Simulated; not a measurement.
# Zn, PBE: a self-consistent calculation at fixed positions

Program: an electronic-structure code (development build), plane waves with its own PAW datasets. The system is an isolated atom, molecule or cluster in a periodic box.

## Input

Lengths are in Å, energies in eV and positions fractional. Keys for the starting density, mixing and convergence are left out.

```yaml
crystal:
  lattice:
    - [9.637476, 0.0, 0.0]
    - [0.0, 9.077244, 0.0]
    - [0.0, 0.0, 9.384387]
  atoms:
    - { symbol: Zn, position: [0.527865, 0.230905, 0.631886] }
kpoints:
  mp_grid: { grid: [1, 1, 1], shift: [0.0, 0.0, 0.0] }
magnetization:
  spin_polarized: false
scf:
  occupations: { method: fermi_dirac }
  lower_state_search: "off"
hamiltonian:
  pseudopotentials: { kind: paw }
  xc: pbe
basis:
  ecutwfc: 420
```

## Result

- Free energy: -3317.9269 eV per cell, -3317.9269 eV per atom (its zero depends on the PAW datasets)
- Energy extrapolated to zero smearing: -3317.9269 eV per cell
- Valence electrons: 12
- k-points at the start of the run: 1
- Spin: not polarised

Electrons near each atom are the smooth valence density's integral over a sphere (radii in Å: Zn 1.40). The spheres may overlap, only waves up to 11 Å⁻¹ are summed, and the values aren't ionic charges.

| Atom | Electrons |
|---|---|
| Zn 1 | 10.83 |

Long-wave Fourier components of the smooth valence density, as its integral over the cell times exp(-iG·r), in electrons:

| h k l | d, Å | Re | Im |
|---|---|---|---|
| 1 0 0 | 9.637 | -11.3 | 2.00 |
| 0 0 1 | 9.384 | -7.74 | 8.44 |
| 0 1 0 | 9.077 | 1.37 | -11.3 |
| 1 0 1 | 6.723 | 5.90 | -9.27 |
| 1 0 -1 | 6.723 | 8.72 | 6.68 |
| 1 1 0 | 6.608 | 0.60 | 10.9 |
| 1 -1 0 | 6.608 | -3.19 | -10.5 |
| 0 1 1 | 6.524 | 7.12 | 8.30 |
| 0 1 -1 | 6.524 | -8.88 | 6.37 |
| 1 1 1 | 5.403 | -8.14 | -6.67 |
| 1 1 -1 | 5.403 | 7.35 | -7.53 |
| 1 -1 1 | 5.403 | 9.49 | 4.55 |
| 1 -1 -1 | 5.403 | -5.35 | 9.06 |
| 2 0 0 | 4.819 | 9.60 | -3.51 |

This state isn't known to be the ground state.
